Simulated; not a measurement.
# Ru4Au2, PBE0: a self-consistent calculation at fixed positions

Program: an electronic-structure code (development build), plane waves with its own PAW datasets. The cell is a known structure type with other elements put in, at an estimated volume. It was generated, and needn't be a real material.

## Input

Lengths are in Å, energies in eV and positions fractional. Keys for the starting density, mixing and convergence are left out.

```yaml
crystal:
  lattice:
    - [0.0, 3.47972222, 3.47972222]
    - [3.47972222, 0.0, 3.47972222]
    - [3.47972222, 3.47972222, 0.0]
  atoms:
    - { symbol: Ru, position: [0.625, 0.625, 0.625], spin: 2.0 }
    - { symbol: Ru, position: [0.125, 0.625, 0.625], spin: 2.0 }
    - { symbol: Ru, position: [0.625, 0.625, 0.125], spin: 2.0 }
    - { symbol: Ru, position: [0.625, 0.125, 0.625], spin: 2.0 }
    - { symbol: Au, position: [0.0, 0.0, 0.0] }
    - { symbol: Au, position: [0.25, 0.25, 0.25] }
kpoints:
  mp_grid: { grid: [5, 5, 5], shift: [0, 0, 0] }
magnetization:
  spin_polarized: true
scf:
  occupations: { method: fermi_dirac }
hamiltonian:
  pseudopotentials: { kind: paw }
  xc: pbe0
basis:
  ecutwfc: 420
```

## Result

- Free energy: -49813.8000 eV per cell, -8302.3000 eV per atom (its zero depends on the PAW datasets)
- Energy extrapolated to zero smearing: -49813.7868 eV per cell
- Valence electrons: 102
- k-points at the start of the run: 10
- Spin: collinear
- Total spin moment of the cell: about 6.8 μB

Electrons near each atom are the smooth valence density's integral over a sphere (radii in Å: Ru 1.40, Au 1.40). The spheres may overlap, only waves up to 11 Å⁻¹ are summed, and the values aren't ionic charges. The spin moments are the program's own, from other spheres that don't overlap.

| Atom | Electrons | Spin moment, μB |
|---|---|---|
| Ru 1 | 15.71 | 1.50 |
| Ru 2 | 15.71 | 1.50 |
| Ru 3 | 15.71 | 1.50 |
| Ru 4 | 15.71 | 1.50 |
| Au 5 | 18.02 | 0.17 |
| Au 6 | 18.02 | 0.17 |

Long-wave Fourier components of the smooth valence density, as its integral over the cell times exp(-iG·r), in electrons:

| h k l | d, Å | Re | Im |
|---|---|---|---|
| 0 1 0 | 4.018 | -2.50 | 2.50 |
| 1 0 0 | 4.018 | -2.50 | 2.50 |
| 0 0 1 | 4.018 | -2.50 | 2.50 |
| 1 1 1 | 4.018 | -2.50 | -2.50 |
| 0 1 -1 | 2.461 | 19.1 | 0.00 |
| 1 0 -1 | 2.461 | 19.1 | 0.00 |
| 1 -1 0 | 2.461 | 19.1 | 0.00 |
| 1 1 2 | 2.461 | 19.1 | 0.00 |
| 1 2 1 | 2.461 | 19.1 | 0.00 |
| 2 1 1 | 2.461 | 19.1 | 0.00 |
| 1 -1 1 | 2.098 | 16.4 | -16.4 |
| 1 -1 -1 | 2.098 | 16.4 | 16.4 |
| 0 1 2 | 2.098 | 16.4 | 16.4 |
| 0 2 1 | 2.098 | 16.4 | 16.4 |

This state isn't known to be the ground state.
